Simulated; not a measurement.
# Ca2Si4Ir4, r2SCAN: a self-consistent calculation at fixed positions

Program: an electronic-structure code (development build), plane waves with its own PAW datasets. The cell is a known structure type with other elements put in, at an estimated volume. It was generated, and needn't be a real material.

## Input

Lengths are in Å, energies in eV and positions fractional. Keys for the starting density, mixing and convergence are left out.

```yaml
crystal:
  lattice:
    - [0.0, 5.10052, 3.219289]
    - [0.0, -5.10052, 3.219289]
    - [5.854558, 0.0, -3.219289]
  atoms:
    - { symbol: Ca, position: [0.0, 0.0, 0.0] }
    - { symbol: Ca, position: [0.75, 0.25, 0.5] }
    - { symbol: Si, position: [0.3245, 0.6755, 0.0] }
    - { symbol: Si, position: [0.6755, 0.3245, 0.0] }
    - { symbol: Si, position: [0.4255, 0.5745, 0.5] }
    - { symbol: Si, position: [0.0745, 0.9255, 0.5] }
    - { symbol: Ir, position: [0.3707, 0.3707, 0.7414] }
    - { symbol: Ir, position: [0.6293, 0.6293, 0.2586] }
    - { symbol: Ir, position: [0.3793, 0.8793, 0.7586] }
    - { symbol: Ir, position: [0.1207, 0.6207, 0.2414] }
kpoints:
  mp_grid: { grid: [4, 4, 3], shift: [0.5, 0.5, 0.5] }
magnetization:
  spin_polarized: false
scf:
  occupations: { method: fermi_dirac }
  lower_state_search: "off"
hamiltonian:
  pseudopotentials: { kind: paw }
  xc: r2scan
basis:
  ecutwfc: 500
```

## Result

- Free energy: -54003.1704 eV per cell, -5400.3170 eV per atom (its zero depends on the PAW datasets)
- Energy extrapolated to zero smearing: -54003.1053 eV per cell
- Valence electrons: 104
- k-points at the start of the run: 16
- Spin: not polarised

Electrons near each atom are the smooth valence density's integral over a sphere (radii in Å: Ca 1.40, Si 1.40, Ir 1.40). The spheres may overlap, only waves up to 11 Å⁻¹ are summed, and the values aren't ionic charges.

| Atom | Electrons |
|---|---|
| Ca 1 | 8.31 |
| Ca 2 | 8.31 |
| Si 3 | 4.17 |
| Si 4 | 4.18 |
| Si 5 | 4.17 |
| Si 6 | 4.18 |
| Ir 7 | 16.39 |
| Ir 8 | 16.39 |
| Ir 9 | 16.39 |
| Ir 10 | 16.39 |

Long-wave Fourier components of the smooth valence density, as its integral over the cell times exp(-iG·r), in electrons:

| h k l | d, Å | Re | Im |
|---|---|---|---|
| 0 1 0 | 4.937 | -13.7 | 13.7 |
| 0 1 -1 | 4.937 | -13.7 | -13.7 |
| 1 0 0 | 4.937 | -13.7 | -13.7 |
| 1 0 -1 | 4.937 | -13.7 | 13.7 |
| 1 -1 1 | 3.846 | 6.15 | 0.00 |
| 1 -1 -1 | 3.846 | 6.15 | 0.00 |
| 0 1 1 | 3.172 | 20.8 | 20.8 |
| 0 1 -2 | 3.172 | 20.8 | -20.8 |
| 1 0 1 | 3.172 | 20.8 | -20.8 |
| 1 0 -2 | 3.172 | 20.8 | 20.8 |
| 0 0 2 | 2.927 | -23.7 | 0.00 |
| 1 -2 0 | 2.912 | -6.11 | 6.11 |
| 1 -2 1 | 2.912 | -6.11 | -6.11 |
| 2 -1 0 | 2.912 | -6.11 | 6.11 |

This state isn't known to be the ground state.
